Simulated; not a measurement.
# Fe4O4Se4, a composed functional: a self-consistent calculation at fixed positions

Program: an electronic-structure code (development build), plane waves with its own PAW datasets. The cell is a known structure type with other elements put in, at an estimated volume. It was generated, and needn't be a real material.

## Input

Lengths are in Å, energies in eV and positions fractional. Keys for the starting density, mixing and convergence are left out.

```yaml
crystal:
  lattice:
    - [5.69625602, 0.0, 0.0]
    - [0.0, 5.69625602, 0.0]
    - [0.0, 0.0, 5.69625602]
  atoms:
    - { symbol: Fe, position: [0.307, 0.307, 0.307] }
    - { symbol: Fe, position: [0.193, 0.693, 0.807] }
    - { symbol: Fe, position: [0.807, 0.193, 0.693] }
    - { symbol: Fe, position: [0.693, 0.807, 0.193] }
    - { symbol: O, position: [0.928, 0.928, 0.928] }
    - { symbol: O, position: [0.572, 0.072, 0.428] }
    - { symbol: O, position: [0.428, 0.572, 0.072] }
    - { symbol: O, position: [0.072, 0.428, 0.572] }
    - { symbol: Se, position: [0.572, 0.572, 0.572] }
    - { symbol: Se, position: [0.928, 0.428, 0.072] }
    - { symbol: Se, position: [0.072, 0.928, 0.428] }
    - { symbol: Se, position: [0.428, 0.072, 0.928] }
kpoints:
  mp_grid: { grid: [3, 3, 3], shift: [0.5, 0.5, 0.5] }
magnetization:
  spin_polarized: false
scf:
  occupations: { method: fermi_dirac }
  lower_state_search: "off"
hamiltonian:
  pseudopotentials: { kind: paw }
  xc:
    exchange: { pbe: { weight: 1.0, kappa: 0.647, mu: 0.1104 } }
    correlation: lda
basis:
  ecutwfc: 420
```

## Result

- Free energy: -41911.2291 eV per cell, -3492.6024 eV per atom (its zero depends on the PAW datasets)
- Energy extrapolated to zero smearing: -41910.9205 eV per cell
- Valence electrons: 152
- k-points at the start of the run: 4
- Spin: not polarised

Electrons near each atom are the smooth valence density's integral over a sphere (radii in Å: Fe 1.40, O 0.95, Se 1.40). The spheres may overlap, only waves up to 11 Å⁻¹ are summed, and the values aren't ionic charges.

| Atom | Electrons |
|---|---|
| Fe 1 | 15.46 |
| Fe 2 | 15.46 |
| Fe 3 | 15.46 |
| Fe 4 | 15.46 |
| O 5 | 5.44 |
| O 6 | 5.44 |
| O 7 | 5.44 |
| O 8 | 5.44 |
| Se 9 | 14.83 |
| Se 10 | 14.83 |
| Se 11 | 14.83 |
| Se 12 | 14.83 |

Long-wave Fourier components of the smooth valence density, as its integral over the cell times exp(-iG·r), in electrons:

| h k l | d, Å | Re | Im |
|---|---|---|---|
| 0 1 1 | 4.028 | 0.00 | 5.17 |
| 0 1 -1 | 4.028 | 0.00 | 5.17 |
| 1 0 1 | 4.028 | 0.00 | 5.17 |
| 1 0 -1 | 4.028 | 0.00 | -5.17 |
| 1 1 0 | 4.028 | 0.00 | 5.17 |
| 1 -1 0 | 4.028 | 0.00 | 5.17 |
| 1 1 1 | 3.289 | -21.8 | 33.8 |
| 1 1 -1 | 3.289 | -21.8 | -33.8 |
| 1 -1 1 | 3.289 | -21.8 | -33.8 |
| 1 -1 -1 | 3.289 | -21.8 | 33.8 |
| 0 0 2 | 2.848 | 3.15 | 0.00 |
| 0 2 0 | 2.848 | 3.15 | 0.00 |
| 2 0 0 | 2.848 | 3.15 | 0.00 |
| 0 1 2 | 2.547 | 0.00 | 28.8 |

This state isn't known to be the ground state.
